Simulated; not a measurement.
# O6F2Cs6C2, PBE: a self-consistent calculation at fixed positions

Program: an electronic-structure code (development build), plane waves with its own PAW datasets. The cell is a known structure type with other elements put in, then strained and with its atoms displaced. It was generated, and needn't be a real material.

## Input

Lengths are in Å, energies in eV and positions fractional. Keys for the starting density, mixing and convergence are left out.

```yaml
crystal:
  lattice:
    - [3.94996, 2.385417, 5.974892]
    - [-3.910575, 2.227724, 6.009431]
    - [-0.116874, -4.608217, 5.990261]
  atoms:
    - { symbol: O, position: [0.916181, 0.750323, 0.570989] }
    - { symbol: O, position: [0.585502, 0.923626, 0.753816] }
    - { symbol: O, position: [0.746074, 0.586736, 0.91016] }
    - { symbol: O, position: [0.092862, 0.255884, 0.400368] }
    - { symbol: O, position: [0.439465, 0.088828, 0.242134] }
    - { symbol: O, position: [0.268593, 0.413398, 0.07381] }
    - { symbol: F, position: [0.033721, 0.007033, 0.987755] }
    - { symbol: F, position: [0.491437, 0.499548, 0.511398] }
    - { symbol: Cs, position: [0.302309, 0.774103, 0.177243] }
    - { symbol: Cs, position: [0.183379, 0.313497, 0.747917] }
    - { symbol: Cs, position: [0.768869, 0.178735, 0.310065] }
    - { symbol: Cs, position: [0.689294, 0.242359, 0.825176] }
    - { symbol: Cs, position: [0.809332, 0.683124, 0.26006] }
    - { symbol: Cs, position: [0.248456, 0.818698, 0.690488] }
    - { symbol: C, position: [0.749432, 0.757118, 0.739304] }
    - { symbol: C, position: [0.253251, 0.242652, 0.246779] }
kpoints:
  mp_grid: { grid: [3, 3, 3], shift: [0.0, 0.0, 0.0] }
magnetization:
  spin_polarized: false
scf:
  occupations: { method: fermi_dirac }
  lower_state_search: "off"
hamiltonian:
  pseudopotentials: { kind: paw }
  xc: pbe
basis:
  ecutwfc: 420
```

## Result

- Free energy: -39557.0143 eV per cell, -2472.3134 eV per atom (its zero depends on the PAW datasets)
- Energy extrapolated to zero smearing: -39557.0143 eV per cell
- Valence electrons: 112
- k-points at the start of the run: 14
- Spin: not polarised

Electrons near each atom are the smooth valence density's integral over a sphere (radii in Å: O 0.95, F 0.96, Cs 1.40, C 1.06). The spheres may overlap, only waves up to 11 Å⁻¹ are summed, and the values aren't ionic charges.

| Atom | Electrons |
|---|---|
| O 1 | 5.84 |
| O 2 | 5.90 |
| O 3 | 5.86 |
| O 4 | 5.95 |
| O 5 | 5.84 |
| O 6 | 5.84 |
| F 7 | 6.74 |
| F 8 | 6.70 |
| Cs 9 | 6.75 |
| Cs 10 | 6.75 |
| Cs 11 | 6.73 |
| Cs 12 | 6.74 |
| Cs 13 | 6.73 |
| Cs 14 | 6.73 |
| C 15 | 5.47 |
| C 16 | 5.57 |

Long-wave Fourier components of the smooth valence density, as its integral over the cell times exp(-iG·r), in electrons:

| h k l | d, Å | Re | Im |
|---|---|---|---|
| 1 0 0 | 6.466 | -0.22 | -1.31 |
| 0 0 1 | 6.449 | 1.04 | 0.61 |
| 0 1 0 | 6.307 | 1.89 | -0.79 |
| 1 1 1 | 5.991 | 1.40 | -1.16 |
| 0 1 1 | 5.517 | -4.15 | -2.32 |
| 1 1 0 | 5.480 | -5.21 | -0.62 |
| 1 0 1 | 5.359 | -5.60 | -2.44 |
| 1 0 -1 | 4.045 | 9.82 | -1.29 |
| 1 -1 0 | 3.928 | 12.2 | -0.95 |
| 0 1 -1 | 3.907 | 13.2 | -1.01 |
| 1 1 2 | 3.766 | 30.5 | -0.16 |
| 2 1 1 | 3.761 | 29.5 | -4.19 |
| 1 2 1 | 3.748 | 30.2 | -2.32 |
| 1 -1 -1 | 3.416 | -0.38 | -1.98 |

This state isn't known to be the ground state.
